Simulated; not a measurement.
# NdPb3, PBE: a self-consistent calculation at fixed positions

Program: an electronic-structure code (development build), plane waves with its own PAW datasets. The cell matches entry 1523882 of the Crystallography Open Database, at 1.031 times its volume per atom.

## Input

Lengths are in Å, energies in eV and positions fractional. Keys for the starting density, mixing and convergence are left out.

```yaml
crystal:
  lattice:
    - [4.901287, 0.0, 0.0]
    - [0.0, 4.901287, 0.0]
    - [0.0, 0.0, 4.901287]
  atoms:
    - { symbol: Nd, position: [0.0, 0.0, 0.0] }
    - { symbol: Pb, position: [0.0, 0.5, 0.5] }
    - { symbol: Pb, position: [0.5, 0.0, 0.5] }
    - { symbol: Pb, position: [0.5, 0.5, 0.0] }
kpoints:
  mp_grid: { grid: [4, 4, 4], shift: [0.0, 0.0, 0.0] }
magnetization:
  spin_polarized: false
scf:
  occupations: { method: fermi_dirac }
  lower_state_search: "off"
hamiltonian:
  pseudopotentials: { kind: paw }
  xc: pbe
basis:
  ecutwfc: 420
```

## Result

- Free energy: -43050.2299 eV per cell, -10762.5575 eV per atom (its zero depends on the PAW datasets)
- Energy extrapolated to zero smearing: -43049.9378 eV per cell
- Valence electrons: 56
- k-points at the start of the run: 10
- Spin: not polarised

Electrons near each atom are the smooth valence density's integral over a sphere (radii in Å: Nd 1.40, Pb 1.40). The spheres may overlap, only waves up to 11 Å⁻¹ are summed, and the values aren't ionic charges.

| Atom | Electrons |
|---|---|
| Nd 1 | 11.52 |
| Pb 2 | 12.04 |
| Pb 3 | 12.04 |
| Pb 4 | 12.04 |

Long-wave Fourier components of the smooth valence density, as its integral over the cell times exp(-iG·r), in electrons:

| h k l | d, Å | Re | Im |
|---|---|---|---|
| 0 0 1 | 4.901 | -0.64 | 0.00 |
| 0 1 0 | 4.901 | -0.64 | 0.00 |
| 1 0 0 | 4.901 | -0.64 | 0.00 |
| 0 1 1 | 3.466 | -0.96 | 0.00 |
| 0 1 -1 | 3.466 | -0.96 | 0.00 |
| 1 0 1 | 3.466 | -0.96 | 0.00 |
| 1 0 -1 | 3.466 | -0.96 | 0.00 |
| 1 1 0 | 3.466 | -0.96 | 0.00 |
| 1 -1 0 | 3.466 | -0.96 | 0.00 |
| 1 1 1 | 2.830 | 27.0 | 0.00 |
| 1 1 -1 | 2.830 | 27.0 | 0.00 |
| 1 -1 1 | 2.830 | 27.0 | 0.00 |
| 1 -1 -1 | 2.830 | 27.0 | 0.00 |
| 0 0 2 | 2.451 | 22.4 | 0.00 |

This state isn't known to be the ground state.
